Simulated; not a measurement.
# Si3Au4, PBE: a self-consistent calculation at fixed positions

Program: an electronic-structure code (development build), plane waves with its own PAW datasets. The system is an isolated atom, molecule or cluster in a periodic box.

## Input

Lengths are in Å, energies in eV and positions fractional. Keys for the starting density, mixing and convergence are left out.

```yaml
crystal:
  lattice:
    - [18.090902, 0.0, 0.0]
    - [0.0, 18.090902, 0.0]
    - [0.0, 0.0, 18.090902]
  atoms:
    - { symbol: Si, position: [0.5, 0.5, 0.5] }
    - { symbol: Au, position: [0.620927626, 0.5, 0.43717138] }
    - { symbol: Au, position: [0.379072374, 0.5, 0.43717138] }
    - { symbol: Au, position: [0.5, 0.620927626, 0.43717138] }
    - { symbol: Au, position: [0.5, 0.379072374, 0.43717138] }
    - { symbol: Si, position: [0.620927626, 0.620927626, 0.37434276] }
    - { symbol: Si, position: [0.5, 0.258144748, 0.5] }
kpoints:
  mp_grid: { grid: [1, 1, 1], shift: [0.0, 0.0, 0.0] }
magnetization:
  spin_polarized: false
scf:
  occupations: { method: fermi_dirac }
  lower_state_search: "off"
hamiltonian:
  pseudopotentials: { kind: paw }
  xc: pbe
basis:
  ecutwfc: 420
```

## Result

- Free energy: -54495.6877 eV per cell, -7785.0982 eV per atom (its zero depends on the PAW datasets)
- Energy extrapolated to zero smearing: -54495.5574 eV per cell
- Valence electrons: 88
- k-points at the start of the run: 1
- Spin: not polarised

Electrons near each atom are the smooth valence density's integral over a sphere (radii in Å: Si 1.40, Au 1.40). The spheres may overlap, only waves up to 11 Å⁻¹ are summed, and the values aren't ionic charges.

| Atom | Electrons |
|---|---|
| Si 1 | 3.31 |
| Au 2 | 17.80 |
| Au 3 | 17.70 |
| Au 4 | 17.80 |
| Au 5 | 17.79 |
| Si 6 | 2.91 |
| Si 7 | 2.71 |

Long-wave Fourier components of the smooth valence density, as its integral over the cell times exp(-iG·r), in electrons:

| h k l | d, Å | Re | Im |
|---|---|---|---|
| 0 0 1 | 18.091 | -79.5 | -31.5 |
| 0 1 0 | 18.091 | -71.5 | -1.17 |
| 1 0 0 | 18.091 | -75.1 | 2.63 |
| 0 1 1 | 12.792 | 66.4 | 28.2 |
| 0 1 -1 | 12.792 | 62.8 | -24.5 |
| 1 0 1 | 12.792 | 69.8 | 24.6 |
| 1 0 -1 | 12.792 | 66.3 | -28.2 |
| 1 1 0 | 12.792 | 57.7 | -0.02 |
| 1 -1 0 | 12.792 | 61.1 | -3.65 |
| 1 1 1 | 10.445 | -55.1 | -21.4 |
| 1 1 -1 | 10.445 | -50.1 | 19.4 |
| 1 -1 1 | 10.445 | -55.0 | -19.3 |
| 1 -1 -1 | 10.445 | -55.0 | 26.3 |
| 0 0 2 | 9.046 | 57.2 | 54.3 |

This state isn't known to be the ground state.
